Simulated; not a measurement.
# Ag3Se6Te2, r2SCAN: a self-consistent calculation at fixed positions

Program: an electronic-structure code (development build), plane waves with its own PAW datasets. The cell is a crystal's, with a point defect. It was generated, and needn't be a real material.

## Input

Lengths are in Å, energies in eV and positions fractional. Keys for the starting density, mixing and convergence are left out.

```yaml
crystal:
  lattice:
    - [3.304201, 6.048758, 0.089747]
    - [3.69788, -6.279614, 0.026363]
    - [3.165816, -0.146707, -6.880117]
  atoms:
    - { symbol: Ag, position: [0.480417, 0.950418, 0.866302] }
    - { symbol: Ag, position: [0.962454, 0.500016, 0.389099] }
    - { symbol: Se, position: [0.812697, 0.053622, 0.565437] }
    - { symbol: Se, position: [0.054394, 0.828333, 0.060372] }
    - { symbol: Ag, position: [0.149878, 0.271761, 0.88088] }
    - { symbol: Te, position: [0.592032, 0.78635, 0.397935] }
    - { symbol: Te, position: [0.834758, 0.622543, 0.885493] }
    - { symbol: Se, position: [0.727925, 0.217236, 0.019471] }
    - { symbol: Se, position: [0.209489, 0.726555, 0.526788] }
    - { symbol: Se, position: [0.480829, 0.408327, 0.627419] }
    - { symbol: Se, position: [0.409508, 0.497224, 0.115319] }
kpoints:
  mp_grid: { grid: [3, 3, 3], shift: [0.0, 0.0, 0.0] }
magnetization:
  spin_polarized: false
scf:
  occupations: { method: fermi_dirac }
  lower_state_search: "off"
hamiltonian:
  pseudopotentials: { kind: paw }
  xc: r2scan
total_charge: -1
basis:
  ecutwfc: 500
```

## Result

- Free energy: -69660.8693 eV per cell, -6332.8063 eV per atom (its zero depends on the PAW datasets)
- Energy extrapolated to zero smearing: -69660.8669 eV per cell
- Valence electrons: 186
- k-points at the start of the run: 14
- Spin: not polarised

Electrons near each atom are the smooth valence density's integral over a sphere (radii in Å: Ag 1.40, Se 1.40, Te 1.40). The spheres may overlap, only waves up to 11 Å⁻¹ are summed, and the values aren't ionic charges.

| Atom | Electrons |
|---|---|
| Ag 1 | 18.10 |
| Ag 2 | 18.14 |
| Se 3 | 15.07 |
| Se 4 | 15.22 |
| Ag 5 | 18.15 |
| Te 6 | 14.13 |
| Te 7 | 14.10 |
| Se 8 | 15.11 |
| Se 9 | 15.30 |
| Se 10 | 15.23 |
| Se 11 | 14.93 |

Long-wave Fourier components of the smooth valence density, as its integral over the cell times exp(-iG·r), in electrons:

| h k l | d, Å | Re | Im |
|---|---|---|---|
| 0 0 1 | 6.931 | 11.3 | 16.4 |
| 1 -1 0 | 6.154 | -13.6 | 11.4 |
| 0 1 0 | 5.811 | -14.9 | 10.7 |
| 0 1 1 | 5.588 | 25.5 | -2.61 |
| 1 0 0 | 5.558 | -0.66 | 6.19 |
| 1 0 1 | 5.318 | 3.46 | -13.8 |
| 1 -1 -1 | 4.630 | 8.10 | -23.6 |
| 1 -1 1 | 4.574 | 11.3 | -12.6 |
| 0 1 -1 | 3.812 | -6.77 | -30.2 |
| 1 0 -1 | 3.752 | -3.08 | 3.95 |
| 0 1 2 | 3.626 | -1.83 | 9.55 |
| 1 -2 0 | 3.543 | -40.3 | 31.9 |
| 1 0 2 | 3.536 | 6.40 | 21.9 |
| 1 -2 -1 | 3.503 | -19.3 | -6.30 |

This state isn't known to be the ground state.
